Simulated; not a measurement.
# PbMg2, a composed functional: a self-consistent calculation at fixed positions

Program: an electronic-structure code (development build), plane waves with its own PAW datasets. The cell matches entry 8101623 of the Crystallography Open Database, at 1.049 times its volume per atom.

## Input

Lengths are in Å, energies in eV and positions fractional. Keys for the starting density, mixing and convergence are left out.

```yaml
crystal:
  lattice:
    - [0.0, 3.461922, 3.461922]
    - [3.461922, 0.0, 3.461922]
    - [3.461922, 3.461922, 0.0]
  atoms:
    - { symbol: Pb, position: [0.0, 0.0, 0.0] }
    - { symbol: Mg, position: [0.25, 0.25, 0.25] }
    - { symbol: Mg, position: [0.75, 0.75, 0.75] }
kpoints:
  mp_grid: { grid: [5, 5, 5], shift: [0.0, 0.0, 0.0] }
magnetization:
  spin_polarized: false
scf:
  occupations: { method: cold, width: 0.0462 }
  lower_state_search: "off"
hamiltonian:
  pseudopotentials: { kind: paw }
  xc:
    exchange: { pbe: { weight: 1.0, kappa: 0.491, mu: 0.1916 } }
    correlation: { pbe: { weight: 1.0, beta: 0.0895 } }
basis:
  ecutwfc: 420
```

## Result

- Free energy: -15663.0106 eV per cell, -5221.0035 eV per atom (its zero depends on the PAW datasets)
- Energy extrapolated to zero smearing: -15663.0103 eV per cell
- Valence electrons: 34
- k-points at the start of the run: 10
- Spin: not polarised

Electrons near each atom are the smooth valence density's integral over a sphere (radii in Å: Pb 1.40, Mg 1.40). The spheres may overlap, only waves up to 11 Å⁻¹ are summed, and the values aren't ionic charges.

| Atom | Electrons |
|---|---|
| Pb 1 | 12.22 |
| Mg 2 | 8.81 |
| Mg 3 | 8.81 |

Long-wave Fourier components of the smooth valence density, as its integral over the cell times exp(-iG·r), in electrons:

| h k l | d, Å | Re | Im |
|---|---|---|---|
| 0 0 1 | 3.998 | 9.65 | 0.00 |
| 0 1 0 | 3.998 | 9.65 | 0.00 |
| 1 0 0 | 3.998 | 9.65 | 0.00 |
| 1 1 1 | 3.998 | 9.65 | 0.00 |
| 0 1 1 | 3.462 | -6.32 | 0.00 |
| 1 0 1 | 3.462 | -6.32 | 0.00 |
| 1 1 0 | 3.462 | -6.32 | 0.00 |
| 0 1 -1 | 2.448 | 18.6 | 0.00 |
| 1 0 -1 | 2.448 | 18.6 | 0.00 |
| 1 1 2 | 2.448 | 18.6 | 0.00 |
| 1 2 1 | 2.448 | 18.6 | 0.00 |
| 1 -1 0 | 2.448 | 18.6 | 0.00 |
| 2 1 1 | 2.448 | 18.6 | 0.00 |
| 0 1 2 | 2.088 | 4.45 | 0.00 |

This state isn't known to be the ground state.
